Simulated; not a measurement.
# GaSiTe3, PBE: a self-consistent calculation at fixed positions

Program: an electronic-structure code (development build), plane waves with its own PAW datasets. The cell is a known structure type with other elements put in, at an estimated volume. It was generated, and needn't be a real material.

## Input

Lengths are in Å, energies in eV and positions fractional. Keys for the starting density, mixing and convergence are left out.

```yaml
crystal:
  lattice:
    - [3.428273, 5.937942, 0.0]
    - [-3.428273, 5.937942, 0.0]
    - [0.0, 0.0, 6.914]
  atoms:
    - { symbol: Ga, position: [0.3333, 0.3334, 0.4999] }
    - { symbol: Si, position: [0.0, 0.0, 0.3382] }
    - { symbol: Te, position: [0.0, 0.6601, 0.23403] }
    - { symbol: Te, position: [0.3399, 0.0, 0.23403] }
    - { symbol: Te, position: [0.6601, 0.3399, 0.23403] }
kpoints:
  mp_grid: { grid: [3, 3, 3], shift: [0.0, 0.0, 0.5] }
magnetization:
  spin_polarized: false
scf:
  occupations: { method: fermi_dirac }
  lower_state_search: "off"
hamiltonian:
  pseudopotentials: { kind: paw }
  xc: pbe
basis:
  ecutwfc: 420
```

## Result

- Free energy: -25357.2853 eV per cell, -5071.4571 eV per atom (its zero depends on the PAW datasets)
- Energy extrapolated to zero smearing: -25357.2092 eV per cell
- Valence electrons: 65
- k-points at the start of the run: 14
- Spin: not polarised

Electrons near each atom are the smooth valence density's integral over a sphere (radii in Å: Ga 1.40, Si 1.40, Te 1.40). The spheres may overlap, only waves up to 11 Å⁻¹ are summed, and the values aren't ionic charges.

| Atom | Electrons |
|---|---|
| Ga 1 | 11.63 |
| Si 2 | 3.36 |
| Te 3 | 14.07 |
| Te 4 | 14.07 |
| Te 5 | 14.07 |

Long-wave Fourier components of the smooth valence density, as its integral over the cell times exp(-iG·r), in electrons:

| h k l | d, Å | Re | Im |
|---|---|---|---|
| 0 0 1 | 6.914 | -9.22 | -45.1 |
| 1 0 0 | 5.938 | -3.96 | -9.98 |
| 0 1 0 | 5.938 | -3.97 | -9.98 |
| 1 1 0 | 5.938 | -3.96 | 9.98 |
| 1 0 1 | 4.505 | 4.24 | 8.25 |
| 1 0 -1 | 4.505 | 4.23 | 10.3 |
| 0 1 1 | 4.505 | 4.25 | 8.24 |
| 0 1 -1 | 4.505 | 4.23 | 10.3 |
| 1 1 1 | 4.505 | 4.23 | -10.3 |
| 1 1 -1 | 4.505 | 4.24 | -8.25 |
| 0 0 2 | 3.457 | -21.9 | -4.82 |
| 1 -1 0 | 3.428 | -4.52 | -27.1 |
| 2 1 0 | 3.428 | -4.52 | 27.1 |
| 1 2 0 | 3.428 | -4.52 | -27.1 |

This state isn't known to be the ground state.
